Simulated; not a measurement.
# YbBi2Mg2, PBE: a self-consistent calculation at fixed positions

Program: an electronic-structure code (development build), plane waves with its own PAW datasets. The cell is a slab in vacuum. It was generated, and needn't be a real material.

## Input

Lengths are in Å, energies in eV and positions fractional. Keys for the starting density, mixing and convergence are left out.

```yaml
crystal:
  lattice:
    - [4.681604, 0.0, 0.0]
    - [-0.246693, -7.510946, 0.0]
    - [0.0, 0.0, 19.9019855]
  atoms:
    - { symbol: Yb, position: [0.062042, 0.017528, 0.42709307] }
    - { symbol: Bi, position: [0.094727, 0.219884, 0.57290693] }
    - { symbol: Bi, position: [0.578096, 0.759394, 0.5070225] }
    - { symbol: Mg, position: [0.106813, 0.621339, 0.55978077] }
    - { symbol: Mg, position: [0.603212, 0.387095, 0.50079143] }
kpoints:
  mp_grid: { grid: [4, 3, 1], shift: [0.5, 0.5, 0.0] }
magnetization:
  spin_polarized: false
scf:
  occupations: { method: fermi_dirac, width: 0.0218 }
  lower_state_search: "off"
hamiltonian:
  pseudopotentials: { kind: paw }
  xc: pbe
efield:
  axis: 3
  dipole_correction: true
  amplitude: -0.003
basis:
  ecutwfc: 420
```

## Result

- Free energy: -42434.7664 eV per cell, -8486.9533 eV per atom (its zero depends on the PAW datasets)
- Energy extrapolated to zero smearing: -42434.7658 eV per cell
- Valence electrons: 74
- k-points at the start of the run: 6
- Spin: not polarised

Electrons near each atom are the smooth valence density's integral over a sphere (radii in Å: Yb 1.40, Bi 1.40, Mg 1.40). The spheres may overlap, only waves up to 11 Å⁻¹ are summed, and the values aren't ionic charges.

| Atom | Electrons |
|---|---|
| Yb 1 | 21.96 |
| Bi 2 | 12.85 |
| Bi 3 | 13.00 |
| Mg 4 | 8.91 |
| Mg 5 | 8.86 |

Long-wave Fourier components of the smooth valence density, as its integral over the cell times exp(-iG·r), in electrons:

| h k l | d, Å | Re | Im |
|---|---|---|---|
| 0 0 1 | 19.902 | -68.3 | 0.45 |
| 0 0 2 | 9.951 | 53.2 | -0.90 |
| 0 1 0 | 7.511 | 11.6 | -1.85 |
| 0 1 1 | 7.027 | -7.49 | -10.1 |
| 0 1 -1 | 7.027 | -11.4 | 11.5 |
| 0 0 3 | 6.634 | -32.9 | 1.42 |
| 0 1 2 | 5.995 | 0.77 | 21.4 |
| 0 1 -2 | 5.995 | 6.62 | -16.8 |
| 0 0 4 | 4.976 | 12.6 | -2.21 |
| 0 1 3 | 4.972 | 6.37 | -29.0 |
| 0 1 -3 | 4.972 | 1.46 | 17.3 |
| 1 0 0 | 4.679 | 17.5 | -8.61 |
| 1 0 1 | 4.555 | -13.1 | 4.70 |
| 1 0 -1 | 4.555 | -15.2 | 8.93 |

This state isn't known to be the ground state.
